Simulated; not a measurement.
# O8Co3Sr4, PBE: a self-consistent calculation at fixed positions

Program: an electronic-structure code (development build), plane waves with its own PAW datasets. The cell is a crystal's, with a point defect. It was generated, and needn't be a real material.

## Input

Lengths are in Å, energies in eV and positions fractional. Keys for the starting density, mixing and convergence are left out.

```yaml
crystal:
  lattice:
    - [3.337546, -0.039466, 0.073667]
    - [-0.0688, 5.795122, 0.14456]
    - [0.250029, 0.281447, 11.272247]
  atoms:
    - { symbol: O, position: [0.278575, 0.236632, 0.475127] }
    - { symbol: O, position: [0.714244, 0.254973, 0.948555] }
    - { symbol: O, position: [0.717779, 0.759585, 0.535746] }
    - { symbol: O, position: [0.240753, 0.725149, 0.039991] }
    - { symbol: Co, position: [0.771295, 0.732064, 0.130308] }
    - { symbol: Co, position: [0.730603, 0.192344, 0.374004] }
    - { symbol: Co, position: [0.301898, 0.314896, 0.864672] }
    - { symbol: O, position: [0.272895, 0.046828, 0.751685] }
    - { symbol: O, position: [0.773266, 0.434111, 0.233677] }
    - { symbol: O, position: [0.693561, 0.953193, 0.267098] }
    - { symbol: O, position: [0.275739, 0.5367, 0.750825] }
    - { symbol: Sr, position: [0.17172, 0.148824, 0.132031] }
    - { symbol: Sr, position: [0.781296, 0.34487, 0.623211] }
    - { symbol: Sr, position: [0.749877, 0.823514, 0.850688] }
    - { symbol: Sr, position: [0.226043, 0.70465, 0.376933] }
kpoints:
  mp_grid: { grid: [5, 3, 2], shift: [0.0, 0.5, 0.0] }
magnetization:
  spin_polarized: false
scf:
  occupations: { method: fermi_dirac }
  lower_state_search: "off"
hamiltonian:
  pseudopotentials: { kind: paw }
  xc: pbe
basis:
  ecutwfc: 420
```

## Result

- Free energy: -34097.2756 eV per cell, -2273.1517 eV per atom (its zero depends on the PAW datasets)
- Energy extrapolated to zero smearing: -34096.9987 eV per cell
- Valence electrons: 139
- k-points at the start of the run: 16
- Spin: not polarised

Electrons near each atom are the smooth valence density's integral over a sphere (radii in Å: O 0.95, Co 1.39, Sr 1.40). The spheres may overlap, only waves up to 11 Å⁻¹ are summed, and the values aren't ionic charges.

| Atom | Electrons |
|---|---|
| O 1 | 5.58 |
| O 2 | 5.63 |
| O 3 | 5.46 |
| O 4 | 5.59 |
| Co 5 | 16.93 |
| Co 6 | 16.87 |
| Co 7 | 17.50 |
| O 8 | 5.57 |
| O 9 | 5.57 |
| O 10 | 5.70 |
| O 11 | 5.64 |
| Sr 12 | 8.22 |
| Sr 13 | 8.16 |
| Sr 14 | 8.18 |
| Sr 15 | 8.17 |

Long-wave Fourier components of the smooth valence density, as its integral over the cell times exp(-iG·r), in electrons:

| h k l | d, Å | Re | Im |
|---|---|---|---|
| 0 0 1 | 11.253 | 8.73 | -9.82 |
| 0 1 0 | 5.788 | -0.87 | -12.3 |
| 0 0 2 | 5.627 | -8.21 | 14.9 |
| 0 1 1 | 5.257 | 9.16 | 0.67 |
| 0 1 -1 | 5.044 | -13.9 | 18.7 |
| 0 1 2 | 4.141 | 26.4 | 4.94 |
| 0 1 -2 | 3.936 | -27.9 | -3.17 |
| 0 0 3 | 3.751 | -16.5 | -11.2 |
| 1 0 0 | 3.334 | -4.78 | 13.9 |
| 1 0 1 | 3.237 | 28.5 | -14.4 |
| 0 1 3 | 3.223 | 13.8 | -13.8 |
| 1 0 -1 | 3.158 | -26.0 | -2.63 |
| 0 1 -3 | 3.078 | -8.10 | -0.65 |
| 1 0 2 | 2.927 | 11.2 | -11.2 |

This state isn't known to be the ground state.
